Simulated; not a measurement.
# SnPd2Sc, HSE06: a self-consistent calculation at fixed positions

Program: an electronic-structure code (development build), plane waves with its own PAW datasets. The cell is strained, with displaced atoms. It was generated, and needn't be a real material.

## Input

Lengths are in Å, energies in eV and positions fractional. Keys for the starting density, mixing and convergence are left out.

```yaml
crystal:
  lattice:
    - [0.004802, 3.35208, 3.339932]
    - [3.352082, -0.006652, 3.351386]
    - [3.34374, 3.355192, 0.00169]
  atoms:
    - { symbol: Sn, position: [0.448823, 0.507277, 0.482759], spin: 0.0 }
    - { symbol: Pd, position: [0.192789, 0.179121, 0.263164], spin: 1.0 }
    - { symbol: Pd, position: [0.816307, 0.747278, 0.684349], spin: 1.0 }
    - { symbol: Sc, position: [0.960072, 0.099742, 0.881425], spin: 0.0 }
kpoints:
  mp_grid: { grid: [3, 3, 3], shift: [0, 0, 0] }
magnetization:
  spin_polarized: true
scf:
  occupations: { method: fermi_dirac }
hamiltonian:
  pseudopotentials: { kind: paw }
  xc: hse06
basis:
  ecutwfc: 420
```

## Result

The hybrid ran on the mesh above. Its free energy and density were then corrected to a 5×5×5 mesh, by adding the change that a PBE run showed between the two meshes.

- Free energy: -22117.7628 eV per cell, -5529.4407 eV per atom (its zero depends on the PAW datasets)
- Valence electrons: 61
- k-points at the start of the run: 14
- Spin: collinear, with every site's spin moment under 0.01 μB

Electrons near each atom are the smooth valence density's integral over a sphere (radii in Å: Sn 1.40, Pd 1.40, Sc 1.40). The spheres may overlap, only waves up to 11 Å⁻¹ are summed, and the values aren't ionic charges.

| Atom | Electrons |
|---|---|
| Sn 1 | 12.40 |
| Pd 2 | 17.48 |
| Pd 3 | 17.51 |
| Sc 4 | 9.60 |

Long-wave Fourier components of the smooth valence density, as the integral over the cell of the density times exp(-iG·r), in electrons:

| h k l | d, Å | Re | Im |
|---|---|---|---|
| 0 1 0 | 3.877 | 1.95 | -2.66 |
| 1 1 1 | 3.867 | -11.1 | -4.42 |
| 0 0 1 | 3.865 | -11.0 | 2.95 |
| 1 0 0 | 3.860 | 8.42 | -1.52 |
| 1 0 1 | 3.357 | -13.1 | 6.12 |
| 0 1 1 | 3.345 | -7.71 | -8.45 |
| 1 1 0 | 3.345 | -5.55 | -4.31 |
| 0 1 -1 | 2.373 | 23.9 | -4.66 |
| 1 -1 0 | 2.371 | 26.8 | 1.39 |
| 1 2 1 | 2.370 | 23.7 | 9.71 |
| 1 1 2 | 2.368 | 23.7 | 16.8 |
| 2 1 1 | 2.366 | 21.7 | 11.5 |
| 1 0 -1 | 2.361 | 25.1 | -3.86 |
| 1 -1 1 | 2.026 | -5.97 | 1.84 |

This state isn't known to be the ground state.
